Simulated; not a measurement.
# Ge2Hg2Pr, LDA +U: a self-consistent calculation at fixed positions

Program: an electronic-structure code (development build), plane waves with its own PAW datasets. The cell is a known structure type with other elements put in, at an estimated volume. It was generated, and needn't be a real material.

## Input

Lengths are in Å, energies in eV and positions fractional. Keys for the starting density, mixing and convergence are left out.

```yaml
crystal:
  lattice:
    - [0.0, 4.584009, 0.0]
    - [4.584009, 0.0, 0.0]
    - [2.292004, 2.292004, -5.455303]
  atoms:
    - { symbol: Ge, position: [0.369, 0.369, 0.262] }
    - { symbol: Ge, position: [0.631, 0.631, 0.738] }
    - { symbol: Hg, position: [0.25, 0.75, 0.5] }
    - { symbol: Hg, position: [0.75, 0.25, 0.5] }
    - { symbol: Pr, position: [0.0, 0.0, 0.0] }
kpoints:
  mp_grid: { grid: [4, 4, 4], shift: [0.0, 0.0, 0.0] }
magnetization:
  spin_polarized: false
scf:
  occupations: { method: tetrahedron }
hamiltonian:
  pseudopotentials: { kind: paw }
  xc: lda
  hubbard:
    projectors: all-electron-ortho-atomic
    sites: [{ species: Pr, l: f, u_eff: 5.31 }]
basis:
  ecutwfc: 420
```

## Result

- Free energy: -42226.5747 eV per cell, -8445.3149 eV per atom (its zero depends on the PAW datasets)
- Valence electrons: 81
- k-points at the start of the run: 36 (the crystal's symmetry wasn't imposed)
- Spin: not polarised

Electrons near each atom are the smooth valence density's integral over a sphere (radii in Å: Ge 1.40, Hg 1.40, Pr 1.40). The spheres may overlap, only waves up to 11 Å⁻¹ are summed, and the values aren't ionic charges.

| Atom | Electrons |
|---|---|
| Ge 1 | 12.96 |
| Ge 2 | 12.96 |
| Hg 3 | 18.86 |
| Hg 4 | 18.86 |
| Pr 5 | 10.27 |

Eigenvalues of the Hubbard occupation matrices (for one spin):

- Pr 5 4f: 0.00 0.00 0.01 0.01 0.01 0.02 1.00

Long-wave Fourier components of the smooth valence density, as its integral over the cell times exp(-iG·r), in electrons:

| h k l | d, Å | Re | Im |
|---|---|---|---|
| 0 0 1 | 5.455 | -26.4 | 0.00 |
| 0 1 0 | 4.226 | -7.43 | 0.00 |
| 1 0 0 | 4.226 | -7.43 | 0.00 |
| 0 1 1 | 4.226 | -7.43 | 0.00 |
| 1 0 1 | 4.226 | -7.43 | 0.00 |
| 1 -1 0 | 3.241 | -0.33 | 0.00 |
| 1 1 1 | 3.241 | -0.33 | 0.00 |
| 0 1 -1 | 2.849 | 19.8 | 0.00 |
| 1 0 -1 | 2.849 | 19.7 | 0.00 |
| 0 1 2 | 2.849 | 19.8 | 0.00 |
| 1 0 2 | 2.849 | 19.7 | 0.00 |
| 1 1 0 | 2.787 | 26.9 | 0.00 |
| 1 -1 1 | 2.787 | 26.9 | 0.00 |
| 1 -1 -1 | 2.787 | 26.9 | 0.00 |

This state isn't known to be the ground state.
